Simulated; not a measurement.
# O2Bi2F2Ca2, PBE: a self-consistent calculation at fixed positions

Program: an electronic-structure code (development build), plane waves with its own PAW datasets. The cell is strained, with displaced atoms. It was generated, and needn't be a real material.

## Input

Lengths are in Å, energies in eV and positions fractional. Keys for the starting density, mixing and convergence are left out.

```yaml
crystal:
  lattice:
    - [2.698337, 2.696017, 0.000838]
    - [2.692143, -2.689823, 0.001996]
    - [-0.007186, 0.002934, -13.669094]
  atoms:
    - { symbol: O, position: [0.238385, 0.259984, 0.001239] }
    - { symbol: O, position: [0.777244, 0.756688, 0.996073] }
    - { symbol: Bi, position: [0.261132, 0.788465, 0.907322] }
    - { symbol: Bi, position: [0.817676, 0.265572, 0.090972] }
    - { symbol: F, position: [0.20686, 0.213227, 0.494485] }
    - { symbol: F, position: [0.727111, 0.773598, 0.494967] }
    - { symbol: Ca, position: [0.280053, 0.75101, 0.604022] }
    - { symbol: Ca, position: [0.752485, 0.279286, 0.38848] }
kpoints:
  mp_grid: { grid: [5, 5, 2], shift: [0.0, 0.0, 0.0] }
magnetization:
  spin_polarized: false
scf:
  occupations: { method: fermi_dirac }
  lower_state_search: "off"
hamiltonian:
  pseudopotentials: { kind: paw }
  xc: pbe
basis:
  ecutwfc: 420
```

## Result

- Free energy: -31180.3299 eV per cell, -3897.5412 eV per atom (its zero depends on the PAW datasets)
- Energy extrapolated to zero smearing: -31180.2982 eV per cell
- Valence electrons: 76
- k-points at the start of the run: 26
- Spin: not polarised

Electrons near each atom are the smooth valence density's integral over a sphere (radii in Å: O 0.95, Bi 1.40, F 0.96, Ca 1.40). The spheres may overlap, only waves up to 11 Å⁻¹ are summed, and the values aren't ionic charges.

| Atom | Electrons |
|---|---|
| O 1 | 5.74 |
| O 2 | 5.68 |
| Bi 3 | 12.75 |
| Bi 4 | 12.84 |
| F 5 | 6.72 |
| F 6 | 6.72 |
| Ca 7 | 8.36 |
| Ca 8 | 8.37 |

Long-wave Fourier components of the smooth valence density, as its integral over the cell times exp(-iG·r), in electrons:

| h k l | d, Å | Re | Im |
|---|---|---|---|
| 0 0 1 | 13.669 | 7.26 | -0.58 |
| 0 0 2 | 6.835 | 38.7 | 1.35 |
| 0 0 3 | 4.556 | 0.75 | -0.61 |
| 1 0 0 | 3.814 | 4.17 | -0.61 |
| 0 1 0 | 3.806 | 2.41 | -0.05 |
| 1 0 -1 | 3.674 | -13.5 | 2.52 |
| 1 0 1 | 3.674 | 21.5 | -4.00 |
| 0 1 -1 | 3.667 | 17.7 | -3.04 |
| 0 1 1 | 3.665 | -18.5 | 1.82 |
| 0 0 4 | 3.417 | -1.64 | 0.60 |
| 1 0 -2 | 3.331 | -0.51 | 1.95 |
| 1 0 2 | 3.330 | 6.05 | -3.07 |
| 0 1 -2 | 3.326 | 6.61 | -1.28 |
| 0 1 2 | 3.323 | -1.88 | 2.10 |

This state isn't known to be the ground state.
